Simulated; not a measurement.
# ZnTm, PBE: a self-consistent calculation at fixed positions

Program: an electronic-structure code (development build), plane waves with its own PAW datasets. The cell is a known structure type with other elements put in, at an estimated volume. It was generated, and needn't be a real material.

## Input

Lengths are in Å, energies in eV and positions fractional. Keys for the starting density, mixing and convergence are left out.

```yaml
crystal:
  lattice:
    - [0.0, 2.775824, 2.775824]
    - [2.775824, 0.0, 2.775824]
    - [2.775824, 2.775824, 0.0]
  atoms:
    - { symbol: Zn, position: [0.0, 0.0, 0.0] }
    - { symbol: Tm, position: [0.5, 0.5, 0.5] }
kpoints:
  mp_grid: { grid: [6, 6, 6], shift: [0.0, 0.0, 0.0] }
magnetization:
  spin_polarized: false
scf:
  occupations: { method: methfessel_paxton, width: 0.0242 }
  lower_state_search: "off"
hamiltonian:
  pseudopotentials: { kind: paw }
  xc: pbe
basis:
  ecutwfc: 420
```

## Result

- Free energy: -16229.9217 eV per cell, -8114.9609 eV per atom (its zero depends on the PAW datasets)
- Energy extrapolated to zero smearing: -16229.9222 eV per cell
- Valence electrons: 35
- k-points at the start of the run: 16
- Spin: not polarised

Electrons near each atom are the smooth valence density's integral over a sphere (radii in Å: Zn 1.40, Tm 1.40). The spheres may overlap, only waves up to 11 Å⁻¹ are summed, and the values aren't ionic charges.

| Atom | Electrons |
|---|---|
| Zn 1 | 11.37 |
| Tm 2 | 20.93 |

Long-wave Fourier components of the smooth valence density, as its integral over the cell times exp(-iG·r), in electrons:

| h k l | d, Å | Re | Im |
|---|---|---|---|
| 0 0 1 | 3.205 | -7.63 | 0.00 |
| 0 1 0 | 3.205 | -7.63 | 0.00 |
| 1 0 0 | 3.205 | -7.63 | 0.00 |
| 1 1 1 | 3.205 | -7.63 | 0.00 |
| 0 1 1 | 2.776 | 23.1 | 0.00 |
| 1 0 1 | 2.776 | 23.1 | 0.00 |
| 1 1 0 | 2.776 | 23.1 | 0.00 |
| 0 1 -1 | 1.963 | 17.7 | 0.00 |
| 1 0 -1 | 1.963 | 17.7 | 0.00 |
| 1 1 2 | 1.963 | 17.7 | 0.00 |
| 1 2 1 | 1.963 | 17.7 | 0.00 |
| 1 -1 0 | 1.963 | 17.7 | 0.00 |
| 2 1 1 | 1.963 | 17.7 | 0.00 |
| 1 1 -1 | 1.674 | -4.18 | 0.00 |

This state isn't known to be the ground state.
